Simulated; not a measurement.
# Zn2Ta2, PBE: a self-consistent calculation at fixed positions

Program: an electronic-structure code (development build), plane waves with its own PAW datasets. The cell is a known structure type with other elements put in, then strained and with its atoms displaced. It was generated, and needn't be a real material.

## Input

Lengths are in Å, energies in eV and positions fractional. Keys for the starting density, mixing and convergence are left out.

```yaml
crystal:
  lattice:
    - [4.750903, 0.144692, 0.037231]
    - [0.089906, 2.755449, 0.037326]
    - [0.040384, 0.065158, 4.656589]
  atoms:
    - { symbol: Zn, position: [0.252289, 0.506619, 0.665829] }
    - { symbol: Zn, position: [0.747333, 0.491851, 0.34075] }
    - { symbol: Ta, position: [0.253112, 0.021453, 0.164791] }
    - { symbol: Ta, position: [0.745271, 0.012412, 0.831603] }
kpoints:
  mp_grid: { grid: [4, 6, 4], shift: [0.0, 0.5, 0.0] }
magnetization:
  spin_polarized: false
scf:
  occupations: { method: fermi_dirac }
  lower_state_search: "off"
hamiltonian:
  pseudopotentials: { kind: paw }
  xc: pbe
basis:
  ecutwfc: 420
```

## Result

- Free energy: -26501.8162 eV per cell, -6625.4541 eV per atom (its zero depends on the PAW datasets)
- Energy extrapolated to zero smearing: -26501.7704 eV per cell
- Valence electrons: 50
- k-points at the start of the run: 48
- Spin: not polarised

Electrons near each atom are the smooth valence density's integral over a sphere (radii in Å: Zn 1.40, Ta 1.40). The spheres may overlap, only waves up to 11 Å⁻¹ are summed, and the values aren't ionic charges.

| Atom | Electrons |
|---|---|
| Zn 1 | 11.76 |
| Zn 2 | 11.76 |
| Ta 3 | 11.39 |
| Ta 4 | 11.40 |

Long-wave Fourier components of the smooth valence density, as its integral over the cell times exp(-iG·r), in electrons:

| h k l | d, Å | Re | Im |
|---|---|---|---|
| 1 0 0 | 4.743 | -0.80 | 0.00 |
| 0 0 1 | 4.655 | -0.98 | 0.33 |
| 1 0 1 | 3.348 | 2.35 | -0.52 |
| 1 0 -1 | 3.297 | -2.55 | -0.41 |
| 0 1 0 | 2.751 | -4.44 | -1.33 |
| 1 1 0 | 2.447 | 0.40 | 0.06 |
| 0 1 1 | 2.396 | 11.6 | -0.55 |
| 2 0 0 | 2.372 | -23.9 | -0.13 |
| 0 1 -1 | 2.341 | 12.9 | -0.37 |
| 0 0 2 | 2.327 | -11.0 | 0.17 |
| 1 -1 0 | 2.317 | -0.41 | 0.00 |
| 1 1 1 | 2.195 | -19.3 | 0.83 |
| 1 1 -1 | 2.138 | 17.3 | -0.43 |
| 2 0 1 | 2.126 | 3.08 | -0.20 |

This state isn't known to be the ground state.
